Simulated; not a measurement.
# Pr2Se2Te4, PBE: a self-consistent calculation at fixed positions

Program: an electronic-structure code (development build), plane waves with its own PAW datasets. The cell is strained, with displaced atoms. It was generated, and needn't be a real material.

## Input

Lengths are in Å, energies in eV and positions fractional. Keys for the starting density, mixing and convergence are left out.

```yaml
crystal:
  lattice:
    - [4.216788, 0.001277, 0.03689]
    - [2.104645, -12.419831, -0.352934]
    - [-0.036977, -0.12675, -4.176681]
  atoms:
    - { symbol: Pr, position: [0.120572, 0.647754, 0.726585] }
    - { symbol: Pr, position: [0.794698, 0.357195, 0.230478] }
    - { symbol: Se, position: [0.287491, 0.404255, 0.805531] }
    - { symbol: Se, position: [0.682165, 0.59141, 0.246436] }
    - { symbol: Te, position: [0.852958, 0.170521, 0.757339] }
    - { symbol: Te, position: [0.079972, 0.857177, 0.215131] }
    - { symbol: Te, position: [0.55703, 0.824256, 0.786393] }
    - { symbol: Te, position: [0.491274, 0.144063, 0.233501] }
kpoints:
  mp_grid: { grid: [4, 2, 4], shift: [0.0, 0.0, 0.0] }
magnetization:
  spin_polarized: false
scf:
  occupations: { method: fermi_dirac }
  lower_state_search: "off"
hamiltonian:
  pseudopotentials: { kind: paw }
  xc: pbe
basis:
  ecutwfc: 420
```

## Result

- Free energy: -52732.8068 eV per cell, -6591.6008 eV per atom (its zero depends on the PAW datasets)
- Energy extrapolated to zero smearing: -52732.3607 eV per cell
- Valence electrons: 122
- k-points at the start of the run: 20
- Spin: not polarised

Electrons near each atom are the smooth valence density's integral over a sphere (radii in Å: Pr 1.40, Se 1.40, Te 1.40). The spheres may overlap, only waves up to 11 Å⁻¹ are summed, and the values aren't ionic charges.

| Atom | Electrons |
|---|---|
| Pr 1 | 10.46 |
| Pr 2 | 10.49 |
| Se 3 | 15.16 |
| Se 4 | 15.12 |
| Te 5 | 14.29 |
| Te 6 | 14.14 |
| Te 7 | 14.22 |
| Te 8 | 14.23 |

Long-wave Fourier components of the smooth valence density, as its integral over the cell times exp(-iG·r), in electrons:

| h k l | d, Å | Re | Im |
|---|---|---|---|
| 0 1 0 | 12.403 | -7.50 | 0.04 |
| 0 2 0 | 6.202 | -16.1 | 0.02 |
| 0 0 1 | 4.170 | 11.5 | -0.76 |
| 1 1 0 | 4.157 | 5.12 | 4.35 |
| 1 0 0 | 4.157 | -5.65 | 8.65 |
| 0 3 0 | 4.135 | -24.7 | -1.39 |
| 0 1 1 | 4.027 | 1.25 | -3.65 |
| 0 1 -1 | 3.883 | -1.58 | 1.31 |
| 1 2 0 | 3.756 | 16.7 | -0.59 |
| 1 -1 0 | 3.756 | -4.56 | -1.34 |
| 0 2 1 | 3.562 | -8.66 | -0.27 |
| 0 2 -1 | 3.368 | 7.38 | 15.9 |
| 1 3 0 | 3.213 | -6.53 | 2.41 |
| 1 -2 0 | 3.212 | -19.9 | -9.77 |

This state isn't known to be the ground state.
